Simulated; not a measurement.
# Li4Se8Ga4, PBEsol: a self-consistent calculation at fixed positions

Program: an electronic-structure code (development build), plane waves with its own PAW datasets. The cell matches entry 1531591 of the Crystallography Open Database, at 1.044 times its volume per atom.

## Input

Lengths are in Å, energies in eV and positions fractional. Keys for the starting density, mixing and convergence are left out.

```yaml
crystal:
  lattice:
    - [6.93142269, 0.0, 0.0]
    - [0.0, 8.35686895, 0.0]
    - [0.0, 0.0, 6.6301006]
  atoms:
    - { symbol: Li, position: [0.41, 0.878, 0.118] }
    - { symbol: Li, position: [0.59, 0.122, 0.618] }
    - { symbol: Li, position: [0.09, 0.378, 0.618] }
    - { symbol: Li, position: [0.91, 0.622, 0.118] }
    - { symbol: Se, position: [0.9064, 0.6348, 0.5064] }
    - { symbol: Se, position: [0.0936, 0.3652, 0.0064] }
    - { symbol: Se, position: [0.5936, 0.1348, 0.0064] }
    - { symbol: Se, position: [0.4064, 0.8652, 0.5064] }
    - { symbol: Se, position: [0.0661, 0.8814, 0.9907] }
    - { symbol: Se, position: [0.9339, 0.1186, 0.4907] }
    - { symbol: Se, position: [0.4339, 0.3814, 0.4907] }
    - { symbol: Se, position: [0.5661, 0.6186, 0.9907] }
    - { symbol: Ga, position: [0.073, 0.8741, 0.6229] }
    - { symbol: Ga, position: [0.927, 0.1259, 0.1229] }
    - { symbol: Ga, position: [0.427, 0.3741, 0.1229] }
    - { symbol: Ga, position: [0.573, 0.6259, 0.6229] }
kpoints:
  mp_grid: { grid: [3, 2, 3], shift: [0.5, 0.5, 0.5] }
magnetization:
  spin_polarized: false
scf:
  occupations: { method: fermi_dirac, width: 0.0698 }
  lower_state_search: "off"
hamiltonian:
  pseudopotentials: { kind: paw }
  xc: pbesol
total_charge: -2
basis:
  ecutwfc: 420
```

## Result

- Free energy: -59178.1681 eV per cell, -3698.6355 eV per atom (its zero depends on the PAW datasets)
- Energy extrapolated to zero smearing: -59178.0647 eV per cell
- Valence electrons: 194
- k-points at the start of the run: 4
- Spin: not polarised

Electrons near each atom are the smooth valence density's integral over a sphere (radii in Å: Li 1.40, Se 1.40, Ga 1.40). The spheres may overlap, only waves up to 11 Å⁻¹ are summed, and the values aren't ionic charges.

| Atom | Electrons |
|---|---|
| Li 1 | 2.79 |
| Li 2 | 2.79 |
| Li 3 | 2.79 |
| Li 4 | 2.79 |
| Se 5 | 15.14 |
| Se 6 | 15.14 |
| Se 7 | 15.14 |
| Se 8 | 15.14 |
| Se 9 | 15.15 |
| Se 10 | 15.15 |
| Se 11 | 15.15 |
| Se 12 | 15.15 |
| Ga 13 | 12.20 |
| Ga 14 | 12.20 |
| Ga 15 | 12.20 |
| Ga 16 | 12.20 |

Long-wave Fourier components of the smooth valence density, as its integral over the cell times exp(-iG·r), in electrons:

| h k l | d, Å | Re | Im |
|---|---|---|---|
| 1 1 0 | 5.335 | 29.3 | 0.00 |
| 1 -1 0 | 5.335 | 29.3 | 0.00 |
| 0 1 1 | 5.194 | -21.6 | -21.9 |
| 0 1 -1 | 5.194 | 21.6 | -21.9 |
| 0 2 0 | 4.178 | -2.38 | 0.00 |
| 1 1 1 | 4.157 | 8.51 | 10.5 |
| 1 1 -1 | 4.157 | -8.51 | 10.5 |
| 1 -1 1 | 4.157 | 8.51 | 10.5 |
| 1 -1 -1 | 4.157 | -8.51 | 10.5 |
| 1 2 0 | 3.579 | 67.9 | 0.00 |
| 1 -2 0 | 3.579 | -67.9 | 0.00 |
| 2 0 0 | 3.466 | 77.3 | 0.00 |
| 0 0 2 | 3.315 | 94.1 | -44.0 |
| 2 1 0 | 3.201 | 7.42 | 0.00 |

This state isn't known to be the ground state.
